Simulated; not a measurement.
# Cs2Ni2Cl6, PBE: a self-consistent calculation at fixed positions

Program: an electronic-structure code (development build), plane waves with its own PAW datasets. The cell is a known structure type with other elements put in, at an estimated volume. It was generated, and needn't be a real material.

## Input

Lengths are in Å, energies in eV and positions fractional. Keys for the starting density, mixing and convergence are left out.

```yaml
crystal:
  lattice:
    - [7.289149, 0.0, 0.0]
    - [-3.644575, 6.31259, 0.0]
    - [0.0, 0.0, 6.10457]
  atoms:
    - { symbol: Cs, position: [0.3333, 0.6667, 0.75], spin: 0.0 }
    - { symbol: Cs, position: [0.6666, 0.3333, 0.25], spin: 0.0 }
    - { symbol: Ni, position: [0.0, 0.0, 0.0], spin: 2.0 }
    - { symbol: Ni, position: [0.0, 0.0, 0.5], spin: -2.0 }
    - { symbol: Cl, position: [0.1545, 0.8455, 0.25], spin: 0.0 }
    - { symbol: Cl, position: [0.309, 0.1545, 0.75], spin: 0.0 }
    - { symbol: Cl, position: [0.1545, 0.309, 0.25], spin: 0.0 }
    - { symbol: Cl, position: [0.8455, 0.1545, 0.75], spin: 0.0 }
    - { symbol: Cl, position: [0.691, 0.8455, 0.25], spin: 0.0 }
    - { symbol: Cl, position: [0.8455, 0.691, 0.75], spin: 0.0 }
kpoints:
  mp_grid: { grid: [3, 3, 3], shift: [0.0, 0.0, 0.0] }
magnetization:
  spin_polarized: true
  magnetic_field: 2.87
scf:
  occupations: { method: tetrahedron }
hamiltonian:
  pseudopotentials: { kind: paw }
  xc: pbe
basis:
  ecutwfc: 420
```

## Result

- Free energy: -29510.1115 eV per cell, -2951.0111 eV per atom (its zero depends on the PAW datasets)
- Valence electrons: 96
- k-points at the start of the run: 10
- Spin: collinear
- Total spin moment of the cell: about 0.0 μB

Electrons near each atom are the smooth valence density's integral over a sphere (radii in Å: Cs 1.40, Ni 1.38, Cl 1.28). The spheres may overlap, only waves up to 11 Å⁻¹ are summed, and the values aren't ionic charges. The spin moments are the program's own, from other spheres that don't overlap.

| Atom | Electrons | Spin moment, μB |
|---|---|---|
| Cs 1 | 6.66 | 0.00 |
| Cs 2 | 6.66 | 0.00 |
| Ni 3 | 17.15 | 1.49 |
| Ni 4 | 17.15 | -1.49 |
| Cl 5 | 6.21 | 0.00 |
| Cl 6 | 6.21 | 0.00 |
| Cl 7 | 6.21 | 0.00 |
| Cl 8 | 6.21 | 0.00 |
| Cl 9 | 6.21 | 0.00 |
| Cl 10 | 6.21 | 0.00 |

Long-wave Fourier components of the smooth valence density, as its integral over the cell times exp(-iG·r), in electrons:

| h k l | d, Å | Re | Im |
|---|---|---|---|
| 0 1 0 | 6.313 | 35.7 | 0.00 |
| 1 0 0 | 6.313 | 35.7 | 0.00 |
| 1 -1 0 | 6.313 | 35.7 | 0.00 |
| 0 1 1 | 4.388 | -1.58 | 0.00 |
| 0 1 -1 | 4.388 | 1.58 | 0.00 |
| 1 0 1 | 4.388 | 1.57 | 0.00 |
| 1 0 -1 | 4.388 | -1.57 | 0.00 |
| 1 -1 1 | 4.388 | -1.57 | 0.00 |
| 1 -1 -1 | 4.388 | 1.57 | 0.00 |
| 1 -2 0 | 3.645 | 28.9 | 0.00 |
| 1 1 0 | 3.645 | 28.9 | 0.00 |
| 2 -1 0 | 3.645 | 28.9 | 0.01 |
| 0 2 0 | 3.156 | 13.2 | 0.00 |
| 2 0 0 | 3.156 | 13.2 | 0.00 |

This state isn't known to be the ground state.
